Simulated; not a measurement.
# F3BaRu, a composed functional: a self-consistent calculation at fixed positions

Program: an electronic-structure code (development build), plane waves with its own PAW datasets. The cell is a known structure type with other elements put in, at an estimated volume. It was generated, and needn't be a real material.

## Input

Lengths are in Å, energies in eV and positions fractional. Keys for the starting density, mixing and convergence are left out.

```yaml
crystal:
  lattice:
    - [4.17116077, 0.0, 0.0]
    - [0.0, 4.17116077, 0.0]
    - [0.0, 0.0, 4.17116077]
  atoms:
    - { symbol: F, position: [0.5, 0.0, 0.0] }
    - { symbol: F, position: [0.0, 0.5, 0.0] }
    - { symbol: F, position: [0.0, 0.0, 0.5] }
    - { symbol: Ba, position: [0.5, 0.5, 0.5] }
    - { symbol: Ru, position: [0.0, 0.0, 0.0] }
kpoints:
  mp_grid: { grid: [4, 4, 4], shift: [0.0, 0.0, 0.0] }
magnetization:
  spin_polarized: false
scf:
  occupations: { method: cold, width: 0.0365 }
  lower_state_search: "off"
hamiltonian:
  pseudopotentials: { kind: paw }
  xc:
    exchange: { pbe: { weight: 1.0, kappa: 1.032, mu: 0.2281 } }
    correlation: pbe
basis:
  ecutwfc: 420
```

## Result

- Free energy: -14281.1850 eV per cell, -2856.2370 eV per atom (its zero depends on the PAW datasets)
- Energy extrapolated to zero smearing: -14281.1851 eV per cell
- Valence electrons: 47
- k-points at the start of the run: 10
- Spin: not polarised

Electrons near each atom are the smooth valence density's integral over a sphere (radii in Å: F 0.96, Ba 1.40, Ru 1.40). The spheres may overlap, only waves up to 11 Å⁻¹ are summed, and the values aren't ionic charges.

| Atom | Electrons |
|---|---|
| F 1 | 6.75 |
| F 2 | 6.75 |
| F 3 | 6.75 |
| Ba 4 | 7.35 |
| Ru 5 | 15.46 |

Long-wave Fourier components of the smooth valence density, as its integral over the cell times exp(-iG·r), in electrons:

| h k l | d, Å | Re | Im |
|---|---|---|---|
| 0 0 1 | 4.171 | 13.0 | 0.00 |
| 0 1 0 | 4.171 | 13.0 | 0.00 |
| 1 0 0 | 4.171 | 13.0 | 0.00 |
| 0 1 1 | 2.950 | 7.53 | 0.00 |
| 0 1 -1 | 2.950 | 7.53 | 0.00 |
| 1 0 1 | 2.950 | 7.53 | 0.00 |
| 1 0 -1 | 2.950 | 7.53 | 0.00 |
| 1 1 0 | 2.950 | 7.53 | 0.00 |
| 1 -1 0 | 2.950 | 7.53 | 0.00 |
| 1 1 1 | 2.408 | -8.54 | 0.00 |
| 1 1 -1 | 2.408 | -8.54 | 0.00 |
| 1 -1 1 | 2.408 | -8.54 | 0.00 |
| 1 -1 -1 | 2.408 | -8.54 | 0.00 |
| 0 0 2 | 2.086 | 19.8 | 0.00 |

This state isn't known to be the ground state.
